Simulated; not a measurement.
# Se4Y4F4, a composed functional: a self-consistent calculation at fixed positions

Program: an electronic-structure code (development build), plane waves with its own PAW datasets. The cell is a slab in vacuum. It was generated, and needn't be a real material.

## Input

Lengths are in Å, energies in eV and positions fractional. Keys for the starting density, mixing and convergence are left out.

```yaml
crystal:
  lattice:
    - [7.557123, 0.0, 0.0]
    - [-0.185946, -9.899272, 0.0]
    - [0.0, 0.0, 19.77047457]
  atoms:
    - { symbol: Se, position: [0.797798, 0.399499, 0.43488112] }
    - { symbol: Se, position: [0.283635, 0.562315, 0.43588336] }
    - { symbol: Se, position: [0.78134, 0.916598, 0.44847009] }
    - { symbol: Se, position: [0.322305, 0.083285, 0.42993404] }
    - { symbol: "Y", position: [0.233185, 0.16077, 0.56367274] }
    - { symbol: "Y", position: [0.118834, 0.838413, 0.46611322] }
    - { symbol: "Y", position: [0.652014, 0.658775, 0.46250442] }
    - { symbol: "Y", position: [0.688799, 0.303273, 0.57006596] }
    - { symbol: F, position: [0.05337, 0.461613, 0.49221821] }
    - { symbol: F, position: [0.342222, 0.525439, 0.55403006] }
    - { symbol: F, position: [0.836637, 0.979822, 0.54965444] }
    - { symbol: F, position: [0.57621, 0.026124, 0.48896511] }
kpoints:
  mp_grid: { grid: [3, 2, 1], shift: [0.0, 0.5, 0.0] }
magnetization:
  spin_polarized: false
scf:
  occupations: { method: fermi_dirac }
  lower_state_search: "off"
hamiltonian:
  pseudopotentials: { kind: paw }
  xc: { exchange: r2scan, correlation: pbesol }
efield:
  axis: 3
  dipole_correction: true
basis:
  ecutwfc: 500
```

## Result

- Free energy: -40642.7788 eV per cell, -3386.8982 eV per atom (its zero depends on the PAW datasets)
- Energy extrapolated to zero smearing: -40642.6183 eV per cell
- Valence electrons: 136
- k-points at the start of the run: 3
- Spin: not polarised

Electrons near each atom are the smooth valence density's integral over a sphere (radii in Å: Se 1.40, Y 1.40, F 0.96). The spheres may overlap, only waves up to 11 Å⁻¹ are summed, and the values aren't ionic charges.

| Atom | Electrons |
|---|---|
| Se 1 | 14.88 |
| Se 2 | 14.79 |
| Se 3 | 15.11 |
| Se 4 | 14.89 |
| Y 5 | 8.59 |
| Y 6 | 8.69 |
| Y 7 | 8.68 |
| Y 8 | 8.55 |
| F 9 | 6.62 |
| F 10 | 6.63 |
| F 11 | 6.67 |
| F 12 | 6.67 |

Long-wave Fourier components of the smooth valence density, as the integral over the cell of the density times exp(-iG·r), in electrons:

| h k l | d, Å | Re | Im |
|---|---|---|---|
| 0 0 1 | 19.770 | -126 | -16.9 |
| 0 1 0 | 9.899 | 1.98 | -5.24 |
| 0 0 2 | 9.885 | 99.1 | 30.8 |
| 0 1 1 | 8.852 | 5.55 | 4.60 |
| 0 1 -1 | 8.852 | -9.76 | 2.45 |
| 1 0 0 | 7.556 | -3.26 | 2.35 |
| 1 0 1 | 7.058 | 2.11 | -2.79 |
| 1 0 -1 | 7.058 | 3.04 | -2.72 |
| 0 1 2 | 6.995 | -11.1 | -0.94 |
| 0 1 -2 | 6.995 | 16.0 | 2.70 |
| 0 0 3 | 6.590 | -62.2 | -39.4 |
| 1 -1 0 | 6.061 | -0.53 | 2.07 |
| 1 0 2 | 6.003 | -0.42 | 3.89 |
| 1 0 -2 | 6.003 | -1.08 | 3.71 |

This state isn't known to be the ground state.
